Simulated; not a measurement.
# S2, PBE: a self-consistent calculation at fixed positions

Program: an electronic-structure code (development build), plane waves with its own PAW datasets. The system is an isolated atom, molecule or cluster in a periodic box.

## Input

Lengths are in Å, energies in eV and positions fractional. Keys for the starting density, mixing and convergence are left out.

```yaml
crystal:
  lattice:
    - [6.844212, 0.0, 0.0]
    - [0.0, 10.48818, 0.0]
    - [0.0, 0.0, 7.714073]
  atoms:
    - { symbol: S, position: [0.410243, 0.242966, 0.682565] }
    - { symbol: S, position: [0.638515, 0.143798, 0.812443] }
kpoints:
  mp_grid: { grid: [1, 1, 1], shift: [0.0, 0.0, 0.0] }
magnetization:
  spin_polarized: false
scf:
  occupations: { method: fermi_dirac }
  lower_state_search: "off"
hamiltonian:
  pseudopotentials: { kind: paw }
  xc: pbe
basis:
  ecutwfc: 420
```

## Result

- Free energy: -1802.1758 eV per cell, -901.0879 eV per atom (its zero depends on the PAW datasets)
- Energy extrapolated to zero smearing: -1802.0374 eV per cell
- Valence electrons: 12
- k-points at the start of the run: 1
- Spin: not polarised

Electrons near each atom are the smooth valence density's integral over a sphere (radii in Å: S 1.32). The spheres may overlap, only waves up to 11 Å⁻¹ are summed, and the values aren't ionic charges.

| Atom | Electrons |
|---|---|
| S 1 | 5.02 |
| S 2 | 5.02 |

Long-wave Fourier components of the smooth valence density, as its integral over the cell times exp(-iG·r), in electrons:

| h k l | d, Å | Re | Im |
|---|---|---|---|
| 0 1 0 | 10.488 | 3.70 | -9.94 |
| 0 0 1 | 7.714 | -0.15 | 9.61 |
| 1 0 0 | 6.844 | -7.57 | 1.17 |
| 0 1 1 | 6.214 | 8.99 | 3.50 |
| 0 1 -1 | 6.214 | -6.95 | -2.46 |
| 1 1 0 | 5.732 | -1.73 | 8.42 |
| 1 -1 0 | 5.732 | -2.41 | -4.32 |
| 0 2 0 | 5.244 | -5.52 | -4.76 |
| 1 0 1 | 5.120 | -0.54 | -3.87 |
| 1 0 -1 | 5.120 | 1.40 | 8.24 |
| 1 1 1 | 4.601 | -5.55 | -1.23 |
| 1 1 -1 | 4.601 | 7.99 | 1.51 |
| 1 -1 1 | 4.601 | 1.05 | -0.56 |
| 1 -1 -1 | 4.601 | -5.79 | 3.35 |

This state isn't known to be the ground state.
